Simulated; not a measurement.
# Pr2O6Al2, PBE: a self-consistent calculation at fixed positions

Program: an electronic-structure code (development build), plane waves with its own PAW datasets. The cell is disordered. It was generated, and needn't be a real material.

## Input

Lengths are in Å, energies in eV and positions fractional. Keys for the starting density, mixing and convergence are left out.

```yaml
crystal:
  lattice:
    - [4.819383, -0.574328, -0.035837]
    - [1.352397, 4.587368, -0.191367]
    - [0.499485, -0.499613, 4.780468]
  atoms:
    - { symbol: Pr, position: [0.146866, 0.100705, 0.720136] }
    - { symbol: Pr, position: [0.885581, 0.659713, 0.150858] }
    - { symbol: O, position: [0.384546, 0.91813, 0.124146] }
    - { symbol: O, position: [0.483944, 0.5774, 0.565047] }
    - { symbol: O, position: [0.052582, 0.117408, 0.242481] }
    - { symbol: O, position: [0.56343, 0.065481, 0.396749] }
    - { symbol: O, position: [0.316721, 0.702969, 0.334152] }
    - { symbol: O, position: [0.803074, 0.454351, 0.576539] }
    - { symbol: Al, position: [0.396444, 0.317146, 0.156091] }
    - { symbol: Al, position: [0.688882, 0.859778, 0.694852] }
kpoints:
  mp_grid: { grid: [4, 4, 4], shift: [0.5, 0.5, 0.5] }
magnetization:
  spin_polarized: false
scf:
  occupations: { method: fermi_dirac }
  lower_state_search: "off"
hamiltonian:
  pseudopotentials: { kind: paw }
  xc: pbe
basis:
  ecutwfc: 420
```

## Result

- Free energy: -18335.2632 eV per cell, -1833.5263 eV per atom (its zero depends on the PAW datasets)
- Energy extrapolated to zero smearing: -18334.9591 eV per cell
- Valence electrons: 68
- k-points at the start of the run: 32
- Spin: not polarised

Electrons near each atom are the smooth valence density's integral over a sphere (radii in Å: Pr 1.40, O 0.95, Al 1.40). The spheres may overlap, only waves up to 11 Å⁻¹ are summed, and the values aren't ionic charges.

| Atom | Electrons |
|---|---|
| Pr 1 | 10.77 |
| Pr 2 | 10.75 |
| O 3 | 5.76 |
| O 4 | 5.76 |
| O 5 | 5.67 |
| O 6 | 5.79 |
| O 7 | 5.83 |
| O 8 | 5.71 |
| Al 9 | 3.19 |
| Al 10 | 3.29 |

Long-wave Fourier components of the smooth valence density, as the integral over the cell of the density times exp(-iG·r), in electrons:

| h k l | d, Å | Re | Im |
|---|---|---|---|
| 0 0 1 | 4.764 | -8.45 | -10.4 |
| 1 0 0 | 4.745 | 0.97 | -4.14 |
| 0 1 0 | 4.679 | 5.02 | 4.80 |
| 1 1 0 | 3.682 | -1.57 | -16.4 |
| 1 0 1 | 3.601 | 6.81 | -0.97 |
| 0 1 -1 | 3.579 | -3.84 | 5.76 |
| 1 0 -1 | 3.165 | 7.26 | -3.29 |
| 0 1 1 | 3.140 | 12.2 | -0.06 |
| 1 -1 0 | 3.065 | 0.24 | -4.55 |
| 1 1 -1 | 2.917 | -11.2 | -0.46 |
| 1 1 1 | 2.910 | -3.02 | 4.63 |
| 1 -1 1 | 2.801 | 2.11 | 5.00 |
| 1 -1 -1 | 2.401 | -0.60 | -9.94 |
| 0 0 2 | 2.382 | -4.47 | -7.81 |

This state isn't known to be the ground state. Spin polarisation was switched off, and a magnetic state may lie much lower.
